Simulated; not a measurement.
# Si2Pt2Th, a composed functional: a self-consistent calculation at fixed positions

Program: an electronic-structure code (development build), plane waves with its own PAW datasets. The cell is strained, with displaced atoms. It was generated, and needn't be a real material.

## Input

Lengths are in Å, energies in eV and positions fractional. Keys for the starting density, mixing and convergence are left out.

```yaml
crystal:
  lattice:
    - [0.031451, 4.329486, -0.126097]
    - [4.315939, 0.031451, 0.057196]
    - [2.107936, 2.325445, -4.942967]
  atoms:
    - { symbol: Si, position: [0.377733, 0.370863, 0.24803] }
    - { symbol: Si, position: [0.620747, 0.600883, 0.744824] }
    - { symbol: Pt, position: [0.745114, 0.244396, 0.505433] }
    - { symbol: Pt, position: [0.250895, 0.752634, 0.494133] }
    - { symbol: Th, position: [0.007605, 0.999283, 0.988342] }
kpoints:
  mp_grid: { grid: [5, 5, 4], shift: [0.0, 0.5, 0.5] }
magnetization:
  spin_polarized: false
scf:
  occupations: { method: fermi_dirac }
  lower_state_search: "off"
hamiltonian:
  pseudopotentials: { kind: paw }
  xc: { exchange: rpbe, correlation: pbe }
basis:
  ecutwfc: 420
```

## Result

- Free energy: -39608.0355 eV per cell, -7921.6071 eV per atom (its zero depends on the PAW datasets)
- Energy extrapolated to zero smearing: -39607.9895 eV per cell
- Valence electrons: 56
- k-points at the start of the run: 50
- Spin: not polarised

Electrons near each atom are the smooth valence density's integral over a sphere (radii in Å: Si 1.40, Pt 1.40, Th 1.40). The spheres may overlap, only waves up to 11 Å⁻¹ are summed, and the values aren't ionic charges.

| Atom | Electrons |
|---|---|
| Si 1 | 3.70 |
| Si 2 | 3.78 |
| Pt 3 | 17.24 |
| Pt 4 | 17.22 |
| Th 5 | 8.50 |

Long-wave Fourier components of the smooth valence density, as its integral over the cell times exp(-iG·r), in electrons:

| h k l | d, Å | Re | Im |
|---|---|---|---|
| 0 0 1 | 4.901 | -21.9 | 0.52 |
| 1 0 1 | 4.045 | 2.94 | 0.08 |
| 0 1 0 | 3.989 | 3.80 | -0.24 |
| 0 1 1 | 3.910 | 3.66 | 0.18 |
| 1 0 0 | 3.872 | 2.61 | -0.30 |
| 1 1 1 | 3.078 | -16.1 | -0.11 |
| 1 -1 0 | 3.030 | -16.0 | -0.48 |
| 1 0 2 | 2.684 | 5.00 | 0.36 |
| 1 -1 1 | 2.650 | 22.0 | 0.16 |
| 0 1 -1 | 2.640 | 2.48 | -0.15 |
| 1 1 2 | 2.634 | 21.6 | 0.71 |
| 1 1 0 | 2.581 | 21.2 | 0.29 |
| 0 1 2 | 2.571 | 2.56 | 0.50 |
| 1 0 -1 | 2.536 | 4.18 | -0.30 |

This state isn't known to be the ground state.
